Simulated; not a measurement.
# CdCrF6, r2SCAN: a self-consistent calculation at fixed positions

Program: an electronic-structure code (development build), plane waves with its own PAW datasets. The cell is strained, with displaced atoms. It was generated, and needn't be a real material.

## Input

Lengths are in Å, energies in eV and positions fractional. Keys for the starting density, mixing and convergence are left out.

```yaml
crystal:
  lattice:
    - [2.518616, 4.307972, 0.070637]
    - [-2.56379, 4.334054, 0.001857]
    - [0.077839, -2.842471, 4.66061]
  atoms:
    - { symbol: Cd, position: [0.509259, 0.512182, 0.50767] }
    - { symbol: Cr, position: [0.999427, 0.012987, 0.010634] }
    - { symbol: F, position: [0.218142, 0.625713, 0.777496] }
    - { symbol: F, position: [0.910986, 0.236081, 0.780572] }
    - { symbol: F, position: [0.630889, 0.915195, 0.776508] }
    - { symbol: F, position: [0.775711, 0.360364, 0.227236] }
    - { symbol: F, position: [0.093819, 0.776633, 0.238428] }
    - { symbol: F, position: [0.364028, 0.084832, 0.242347] }
kpoints:
  mp_grid: { grid: [4, 4, 4], shift: [0.0, 0.0, 0.0] }
magnetization:
  spin_polarized: false
scf:
  occupations: { method: fermi_dirac }
  lower_state_search: "off"
hamiltonian:
  pseudopotentials: { kind: paw }
  xc: r2scan
basis:
  ecutwfc: 500
```

## Result

- Free energy: -16511.5429 eV per cell, -2063.9429 eV per atom (its zero depends on the PAW datasets)
- Energy extrapolated to zero smearing: -16511.3619 eV per cell
- Valence electrons: 76
- k-points at the start of the run: 36
- Spin: not polarised

Electrons near each atom are the smooth valence density's integral over a sphere (radii in Å: Cd 1.40, Cr 1.40, F 0.96). The spheres may overlap, only waves up to 11 Å⁻¹ are summed, and the values aren't ionic charges.

| Atom | Electrons |
|---|---|
| Cd 1 | 18.74 |
| Cr 2 | 15.13 |
| F 3 | 6.73 |
| F 4 | 6.74 |
| F 5 | 6.75 |
| F 6 | 6.79 |
| F 7 | 6.74 |
| F 8 | 6.74 |

Long-wave Fourier components of the smooth valence density, as its integral over the cell times exp(-iG·r), in electrons:

| h k l | d, Å | Re | Im |
|---|---|---|---|
| 0 0 1 | 4.683 | -0.18 | -0.13 |
| 1 0 0 | 4.201 | -0.69 | 0.68 |
| 0 1 0 | 4.181 | -1.11 | -0.05 |
| 1 1 -1 | 4.110 | -0.05 | 2.24 |
| 0 1 -1 | 3.754 | 28.4 | 0.07 |
| 1 1 0 | 3.708 | 28.6 | -2.92 |
| 1 0 -1 | 3.653 | 29.4 | 1.14 |
| 1 0 1 | 2.778 | 18.8 | -1.17 |
| 0 1 1 | 2.725 | 18.3 | -3.87 |
| 1 1 -2 | 2.703 | 19.3 | 0.48 |
| 1 -1 0 | 2.540 | 5.44 | 0.99 |
| 1 2 -1 | 2.517 | 6.15 | -2.91 |
| 2 1 -1 | 2.494 | 6.74 | -2.81 |
| 0 1 -2 | 2.384 | -5.93 | -0.33 |

This state isn't known to be the ground state.
